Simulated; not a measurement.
# Ga3LaNi2, r2SCAN: a self-consistent calculation at fixed positions

Program: an electronic-structure code (development build), plane waves with its own PAW datasets. The cell is a known structure type with other elements put in, then strained and with its atoms displaced. It was generated, and needn't be a real material.

## Input

Lengths are in Å, energies in eV and positions fractional. Keys for the starting density, mixing and convergence are left out.

```yaml
crystal:
  lattice:
    - [5.313967, 0.147822, -0.09146]
    - [-2.528966, 4.451142, 0.106543]
    - [-0.071836, 0.055154, 4.240548]
  atoms:
    - { symbol: Ga, position: [0.494455, 0.977815, 0.506384] }
    - { symbol: Ga, position: [0.47525, 0.476382, 0.461272] }
    - { symbol: Ga, position: [0.066048, 0.551762, 0.472213] }
    - { symbol: La, position: [0.048158, 0.036167, 0.016179] }
    - { symbol: Ni, position: [0.305665, 0.684543, 0.034205] }
    - { symbol: Ni, position: [0.680085, 0.312073, 0.02774] }
kpoints:
  mp_grid: { grid: [4, 4, 4], shift: [0.0, 0.5, 0.0] }
magnetization:
  spin_polarized: false
scf:
  occupations: { method: cold, width: 0.1076 }
  lower_state_search: "off"
hamiltonian:
  pseudopotentials: { kind: paw }
  xc: r2scan
basis:
  ecutwfc: 500
```

## Result

- Free energy: -29327.8863 eV per cell, -4887.9810 eV per atom (its zero depends on the PAW datasets)
- Energy extrapolated to zero smearing: -29327.8885 eV per cell
- Valence electrons: 86
- k-points at the start of the run: 32
- Spin: not polarised

Electrons near each atom are the smooth valence density's integral over a sphere (radii in Å: Ga 1.40, La 1.40, Ni 1.38). The spheres may overlap, only waves up to 11 Å⁻¹ are summed, and the values aren't ionic charges.

| Atom | Electrons |
|---|---|
| Ga 1 | 12.40 |
| Ga 2 | 12.33 |
| Ga 3 | 12.50 |
| La 4 | 8.27 |
| Ni 5 | 17.94 |
| Ni 6 | 17.57 |

Long-wave Fourier components of the smooth valence density, as its integral over the cell times exp(-iG·r), in electrons:

| h k l | d, Å | Re | Im |
|---|---|---|---|
| 1 0 0 | 4.693 | -17.4 | -9.20 |
| 0 1 0 | 4.519 | -16.1 | 1.70 |
| 1 -1 0 | 4.466 | -26.2 | 0.90 |
| 0 0 1 | 4.237 | 5.45 | -10.7 |
| 1 0 -1 | 3.171 | 5.26 | 1.78 |
| 1 -1 -1 | 3.143 | -5.90 | -5.31 |
| 0 1 1 | 3.135 | 2.42 | 1.75 |
| 1 0 1 | 3.119 | 1.63 | 5.80 |
| 0 1 -1 | 3.049 | 1.19 | -9.75 |
| 1 -1 1 | 3.009 | -5.33 | -0.49 |
| 1 1 0 | 2.686 | 21.9 | 6.69 |
| 2 -1 0 | 2.653 | 19.2 | 2.90 |
| 1 -2 0 | 2.558 | 17.9 | 6.08 |
| 2 0 0 | 2.346 | 5.70 | -5.70 |

This state isn't known to be the ground state.
